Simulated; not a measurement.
# P4Er2, r2SCAN with spin-orbit coupling: a self-consistent calculation at fixed positions

Program: an electronic-structure code (development build), plane waves with its own PAW datasets. The cell is a known structure type with other elements put in, at an estimated volume. It was generated, and needn't be a real material.

## Input

Lengths are in Å, energies in eV and positions fractional. Keys for the starting density, mixing and convergence are left out.

```yaml
crystal:
  lattice:
    - [0.0, 3.406806, 0.0]
    - [4.570368, -1.703403, 0.0]
    - [-0.633034, -1.703403, -6.997061]
  atoms:
    - { symbol: P, position: [0.1139, 0.2519, 0.9759] }
    - { symbol: P, position: [0.8861, 0.7481, 0.0241] }
    - { symbol: P, position: [0.202, 0.8008, 0.6032] }
    - { symbol: P, position: [0.798, 0.1992, 0.3968] }
    - { symbol: Er, position: [0.5483, 0.3901, 0.7065], spin: 3, spin_axis: [0.25343, 0.82409, 0.5066] }
    - { symbol: Er, position: [0.4517, 0.6099, 0.2935], spin: 3, spin_axis: [0.25343, 0.82409, 0.5066] }
kpoints:
  mp_grid: { grid: [6, 4, 3], shift: [0.0, 0.5, 0.0] }
magnetization:
  noncollinear: true
  spin_orbit: true
scf:
  occupations: { method: fermi_dirac }
hamiltonian:
  pseudopotentials: { kind: paw_fr }
  xc: r2scan
basis:
  ecutwfc: 500
```

## Result

- Free energy: -27193.1492 eV per cell, -4532.1915 eV per atom (its zero depends on the PAW datasets)
- Energy extrapolated to zero smearing: -27193.0687 eV per cell
- Valence electrons: 64
- k-points at the start of the run: 36
- Spin: spinor wavefunctions
- Total spin moment of the cell: about (1.7, 5.4, 3.3) μB

Electrons near each atom are the smooth valence density's integral over a sphere (radii in Å: P 1.39, Er 1.40). The spheres may overlap, only waves up to 11 Å⁻¹ are summed, and the values aren't ionic charges. The spin moments are the program's own, under a smooth weight round each atom that overlaps its neighbours', so an atom can show some of a neighbour's spin and they needn't add up to the total.

| Atom | Electrons | Spin moment (x, y, z), μB |
|---|---|---|
| P 1 | 4.58 | 0.01, 0.02, 0.01 |
| P 2 | 4.58 | 0.01, 0.02, 0.01 |
| P 3 | 4.55 | 0.03, 0.10, 0.06 |
| P 4 | 4.55 | 0.03, 0.10, 0.06 |
| Er 5 | 20.18 | 0.74, 2.41, 1.48 |
| Er 6 | 20.18 | 0.74, 2.41, 1.48 |

Long-wave Fourier components of the smooth valence density, as its integral over the cell times exp(-iG·r), in electrons:

| h k l | d, Å | Re | Im |
|---|---|---|---|
| 0 0 1 | 6.997 | -9.21 | 0.00 |
| 0 1 0 | 4.552 | -25.5 | 0.00 |
| 0 1 -1 | 3.983 | -12.7 | 0.00 |
| 0 1 1 | 3.667 | 23.0 | 0.00 |
| 0 0 2 | 3.498 | -21.3 | 0.00 |
| 1 0 -1 | 3.132 | 15.5 | 0.00 |
| 1 -1 0 | 3.132 | 15.5 | 0.00 |
| 1 0 0 | 3.090 | -24.0 | 0.00 |
| 1 -1 -1 | 3.090 | -24.0 | 0.00 |
| 0 1 -2 | 2.903 | 24.0 | 0.00 |
| 1 0 -2 | 2.673 | 21.4 | 0.00 |
| 1 -1 1 | 2.673 | 21.4 | 0.00 |
| 0 1 2 | 2.660 | 12.0 | 0.00 |
| 1 0 1 | 2.596 | 2.04 | 0.00 |

This state isn't known to be the ground state. An open f shell has many self-consistent states, and a run often ends in a higher one.
